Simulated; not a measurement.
# Fe2Cr4S8, PBE: a self-consistent calculation at fixed positions

Program: an electronic-structure code (development build), plane waves with its own PAW datasets. The cell is strained, with displaced atoms. It was generated, and needn't be a real material.

## Input

Lengths are in Å, energies in eV and positions fractional. Keys for the starting density, mixing and convergence are left out.

```yaml
crystal:
  lattice:
    - [-0.28149, 5.290563, 5.023183]
    - [4.989328, -0.08901, 4.830702]
    - [4.956849, 5.065603, -0.05653]
  atoms:
    - { symbol: Fe, position: [0.979426, 0.017715, 0.004987] }
    - { symbol: Fe, position: [0.242628, 0.263039, 0.243436] }
    - { symbol: Cr, position: [0.613416, 0.625091, 0.614778] }
    - { symbol: Cr, position: [0.113852, 0.628595, 0.628188] }
    - { symbol: Cr, position: [0.634694, 0.617408, 0.114321] }
    - { symbol: Cr, position: [0.612761, 0.111085, 0.638186] }
    - { symbol: S, position: [0.380912, 0.373488, 0.388117] }
    - { symbol: S, position: [0.418711, 0.847685, 0.860307] }
    - { symbol: S, position: [0.376346, 0.36954, 0.838274] }
    - { symbol: S, position: [0.886454, 0.403573, 0.865187] }
    - { symbol: S, position: [0.851069, 0.399605, 0.381469] }
    - { symbol: S, position: [0.868069, 0.848966, 0.872599] }
    - { symbol: S, position: [0.388497, 0.871014, 0.378757] }
    - { symbol: S, position: [0.857176, 0.89465, 0.410319] }
kpoints:
  mp_grid: { grid: [3, 3, 3], shift: [0.5, 0.5, 0.0] }
magnetization:
  spin_polarized: false
scf:
  occupations: { method: gaussian, width: 0.0203 }
  lower_state_search: "off"
hamiltonian:
  pseudopotentials: { kind: paw }
  xc: pbe
basis:
  ecutwfc: 420
```

## Result

- Free energy: -29689.1622 eV per cell, -2120.6544 eV per atom (its zero depends on the PAW datasets)
- Energy extrapolated to zero smearing: -29689.1580 eV per cell
- Valence electrons: 136
- k-points at the start of the run: 14
- Spin: not polarised

Electrons near each atom are the smooth valence density's integral over a sphere (radii in Å: Fe 1.40, Cr 1.40, S 1.32). The spheres may overlap, only waves up to 11 Å⁻¹ are summed, and the values aren't ionic charges.

| Atom | Electrons |
|---|---|
| Fe 1 | 15.43 |
| Fe 2 | 15.55 |
| Cr 3 | 13.27 |
| Cr 4 | 13.34 |
| Cr 5 | 13.31 |
| Cr 6 | 13.44 |
| S 7 | 5.34 |
| S 8 | 5.37 |
| S 9 | 5.37 |
| S 10 | 5.44 |
| S 11 | 5.32 |
| S 12 | 5.40 |
| S 13 | 5.29 |
| S 14 | 5.37 |

Long-wave Fourier components of the smooth valence density, as its integral over the cell times exp(-iG·r), in electrons:

| h k l | d, Å | Re | Im |
|---|---|---|---|
| 1 0 0 | 6.149 | -4.81 | 7.04 |
| 0 1 0 | 5.841 | -5.54 | 3.77 |
| 0 0 1 | 5.808 | -4.09 | 6.01 |
| 1 1 1 | 5.716 | -5.82 | -6.46 |
| 1 0 1 | 5.214 | 1.87 | 0.45 |
| 0 1 1 | 5.102 | -2.96 | -1.34 |
| 1 1 0 | 4.950 | -4.52 | 0.71 |
| 1 -1 0 | 3.761 | 25.2 | 3.99 |
| 1 0 -1 | 3.642 | 25.3 | 4.09 |
| 2 1 1 | 3.635 | 25.0 | -0.37 |
| 0 1 -1 | 3.547 | 24.8 | -3.11 |
| 1 1 2 | 3.542 | 25.8 | -4.31 |
| 1 2 1 | 3.470 | 24.6 | -4.38 |
| 2 0 1 | 3.214 | 20.8 | 31.3 |

This state isn't known to be the ground state.
